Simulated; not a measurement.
# ErO4Bi2Cl, a composed functional: a self-consistent calculation at fixed positions

Program: an electronic-structure code (development build), plane waves with its own PAW datasets. The cell is strained, with displaced atoms. It was generated, and needn't be a real material.

## Input

Lengths are in Å, energies in eV and positions fractional. Keys for the starting density, mixing and convergence are left out.

```yaml
crystal:
  lattice:
    - [3.951654, -0.028608, -0.040648]
    - [-0.028608, 3.924457, -0.06151]
    - [-0.093934, -0.142147, 8.908482]
  atoms:
    - { symbol: Er, position: [0.997609, 0.959938, 0.005845] }
    - { symbol: O, position: [0.503506, 0.953029, 0.864358] }
    - { symbol: O, position: [0.011139, 0.427512, 0.84034] }
    - { symbol: O, position: [0.487046, 0.009993, 0.132166] }
    - { symbol: O, position: [0.993647, 0.525044, 0.124197] }
    - { symbol: Bi, position: [0.533214, 0.581594, 0.699771] }
    - { symbol: Bi, position: [0.50886, 0.532556, 0.281601] }
    - { symbol: Cl, position: [0.99848, 0.943167, 0.522436] }
kpoints:
  mp_grid: { grid: [5, 5, 2], shift: [0.0, 0.0, 0.5] }
magnetization:
  spin_polarized: false
scf:
  occupations: { method: gaussian, width: 0.0206 }
  lower_state_search: "off"
hamiltonian:
  pseudopotentials: { kind: paw }
  xc: { exchange: rpbe, correlation: pbe }
basis:
  ecutwfc: 420
```

## Result

- Free energy: -40283.9850 eV per cell, -5035.4981 eV per atom (its zero depends on the PAW datasets)
- Energy extrapolated to zero smearing: -40283.9807 eV per cell
- Valence electrons: 83
- k-points at the start of the run: 25
- Spin: not polarised

Electrons near each atom are the smooth valence density's integral over a sphere (radii in Å: Er 1.40, O 0.95, Bi 1.40, Cl 1.28). The spheres may overlap, only waves up to 11 Å⁻¹ are summed, and the values aren't ionic charges.

| Atom | Electrons |
|---|---|
| Er 1 | 20.22 |
| O 2 | 5.67 |
| O 3 | 5.57 |
| O 4 | 5.64 |
| O 5 | 5.66 |
| Bi 6 | 12.73 |
| Bi 7 | 12.56 |
| Cl 8 | 6.22 |

Long-wave Fourier components of the smooth valence density, as its integral over the cell times exp(-iG·r), in electrons:

| h k l | d, Å | Re | Im |
|---|---|---|---|
| 0 0 1 | 8.904 | 22.5 | 0.74 |
| 0 0 2 | 4.452 | 0.70 | -5.41 |
| 1 0 0 | 3.951 | 2.06 | 2.43 |
| 0 1 0 | 3.923 | 2.77 | 12.3 |
| 1 0 -1 | 3.640 | 17.4 | -1.83 |
| 0 1 -1 | 3.633 | 18.0 | 0.05 |
| 1 0 1 | 3.583 | 14.8 | 0.33 |
| 0 1 1 | 3.548 | 15.0 | 1.60 |
| 0 1 -2 | 2.991 | 27.2 | 1.28 |
| 1 0 -2 | 2.986 | 29.5 | -0.27 |
| 0 0 3 | 2.968 | 6.86 | -1.08 |
| 1 0 2 | 2.924 | 30.5 | -2.20 |
| 0 1 2 | 2.898 | 32.5 | 0.77 |
| 1 -1 0 | 2.805 | 14.3 | 0.95 |

This state isn't known to be the ground state.
